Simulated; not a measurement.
# I4Bi4, PBE: a self-consistent calculation at fixed positions

Program: an electronic-structure code (development build), plane waves with its own PAW datasets. The cell is strained, with displaced atoms. It was generated, and needn't be a real material. It carries a charge of -1 e.

## Input

Lengths are in Å, energies in eV and positions fractional. Keys for the starting density, mixing and convergence are left out.

```yaml
crystal:
  lattice:
    - [0.055537, 4.476278, 0.020707]
    - [6.944073, -2.147963, 0.056645]
    - [3.027841, -0.006314, -10.107363]
  atoms:
    - { symbol: I, position: [0.886228, 0.72045, 0.612759] }
    - { symbol: I, position: [0.127249, 0.294347, 0.389911] }
    - { symbol: Bi, position: [0.219018, 0.390992, 0.716193] }
    - { symbol: Bi, position: [0.792982, 0.585527, 0.289978] }
    - { symbol: Bi, position: [0.82116, 0.641379, 0.990662] }
    - { symbol: Bi, position: [0.208613, 0.361967, 0.010538] }
    - { symbol: I, position: [0.478735, 0.060139, 0.793952] }
    - { symbol: I, position: [0.477966, 0.916506, 0.221259] }
kpoints:
  mp_grid: { grid: [4, 3, 2], shift: [0.5, 0.0, 0.5] }
magnetization:
  spin_polarized: false
scf:
  occupations: { method: fermi_dirac }
  lower_state_search: "off"
hamiltonian:
  pseudopotentials: { kind: paw }
  xc: pbe
total_charge: -1
basis:
  ecutwfc: 420
```

## Result

- Free energy: -79631.4622 eV per cell, -9953.9328 eV per atom (its zero depends on the PAW datasets)
- Energy extrapolated to zero smearing: -79631.4072 eV per cell
- Valence electrons: 129
- k-points at the start of the run: 12
- Spin: not polarised

Electrons near each atom are the smooth valence density's integral over a sphere (radii in Å: I 1.40, Bi 1.40). The spheres may overlap, only waves up to 11 Å⁻¹ are summed, and the values aren't ionic charges.

| Atom | Electrons |
|---|---|
| I 1 | 15.11 |
| I 2 | 15.13 |
| Bi 3 | 12.77 |
| Bi 4 | 12.78 |
| Bi 5 | 12.89 |
| Bi 6 | 12.90 |
| I 7 | 15.12 |
| I 8 | 15.12 |

Long-wave Fourier components of the smooth valence density, as the integral over the cell of the density times exp(-iG·r), in electrons:

| h k l | d, Å | Re | Im |
|---|---|---|---|
| 0 0 1 | 10.136 | 4.21 | -0.11 |
| 0 1 0 | 6.696 | -17.2 | 0.98 |
| 0 1 1 | 6.475 | 6.76 | 2.43 |
| 0 0 2 | 5.068 | -17.6 | 2.88 |
| 0 1 -1 | 4.986 | -6.05 | -2.30 |
| 0 1 2 | 4.721 | 2.38 | -0.51 |
| 1 0 0 | 4.279 | 5.38 | -5.14 |
| 1 -1 0 | 4.210 | 7.96 | -3.11 |
| 1 0 1 | 4.061 | -6.59 | -0.84 |
| 1 -1 -1 | 4.027 | -13.3 | -4.27 |
| 1 0 -1 | 3.833 | -19.7 | -1.29 |
| 1 -1 1 | 3.763 | 1.19 | 1.63 |
| 0 1 -2 | 3.590 | -37.9 | -1.10 |
| 0 2 1 | 3.480 | 22.4 | -2.45 |

This state isn't known to be the ground state.
